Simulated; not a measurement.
# Bi4La2Au2, r2SCAN: a self-consistent calculation at fixed positions

Program: an electronic-structure code (development build), plane waves with its own PAW datasets. The cell is strained, with displaced atoms. It was generated, and needn't be a real material.

## Input

Lengths are in Å, energies in eV and positions fractional. Keys for the starting density, mixing and convergence are left out.

```yaml
crystal:
  lattice:
    - [4.523966, 0.011591, -0.00406]
    - [0.011591, 4.517282, -0.033223]
    - [-0.008725, -0.071404, 9.742964]
  atoms:
    - { symbol: Bi, position: [0.231891, 0.266159, 0.838741] }
    - { symbol: Bi, position: [0.742046, 0.761991, 0.181453] }
    - { symbol: La, position: [0.785838, 0.734083, 0.755475] }
    - { symbol: La, position: [0.275444, 0.266002, 0.236644] }
    - { symbol: Bi, position: [0.739845, 0.287425, 0.52492] }
    - { symbol: Bi, position: [0.234474, 0.735033, 0.501037] }
    - { symbol: Au, position: [0.757154, 0.254031, 0.006948] }
    - { symbol: Au, position: [0.242412, 0.769219, 0.999668] }
kpoints:
  mp_grid: { grid: [4, 4, 2], shift: [0.0, 0.5, 0.5] }
magnetization:
  spin_polarized: false
scf:
  occupations: { method: cold, width: 0.2784 }
  lower_state_search: "off"
hamiltonian:
  pseudopotentials: { kind: paw }
  xc: r2scan
basis:
  ecutwfc: 500
```

## Result

- Free energy: -88504.6141 eV per cell, -11063.0768 eV per atom (its zero depends on the PAW datasets)
- Energy extrapolated to zero smearing: -88504.6096 eV per cell
- Valence electrons: 120
- k-points at the start of the run: 16
- Spin: not polarised

Electrons near each atom are the smooth valence density's integral over a sphere (radii in Å: Bi 1.40, La 1.40, Au 1.40). The spheres may overlap, only waves up to 11 Å⁻¹ are summed, and the values aren't ionic charges.

| Atom | Electrons |
|---|---|
| Bi 1 | 13.13 |
| Bi 2 | 13.07 |
| La 3 | 8.34 |
| La 4 | 8.28 |
| Bi 5 | 13.00 |
| Bi 6 | 12.98 |
| Au 7 | 18.06 |
| Au 8 | 18.06 |

Long-wave Fourier components of the smooth valence density, as its integral over the cell times exp(-iG·r), in electrons:

| h k l | d, Å | Re | Im |
|---|---|---|---|
| 0 0 1 | 9.742 | 22.7 | 0.71 |
| 0 0 2 | 4.871 | 26.9 | -4.11 |
| 1 0 0 | 4.524 | 2.92 | 0.02 |
| 0 1 0 | 4.517 | -3.83 | 0.20 |
| 0 1 -1 | 4.121 | -2.46 | 0.08 |
| 1 0 -1 | 4.106 | -4.00 | -5.10 |
| 1 0 1 | 4.100 | 6.72 | 2.37 |
| 0 1 1 | 4.075 | 11.4 | -3.89 |
| 0 1 -2 | 3.337 | -10.3 | -0.77 |
| 1 0 -2 | 3.318 | -16.1 | -3.84 |
| 1 0 2 | 3.312 | 18.1 | -0.77 |
| 0 1 2 | 3.288 | 8.94 | -1.88 |
| 0 0 3 | 3.247 | -9.58 | 5.56 |
| 1 1 0 | 3.205 | 16.0 | 0.21 |

This state isn't known to be the ground state.
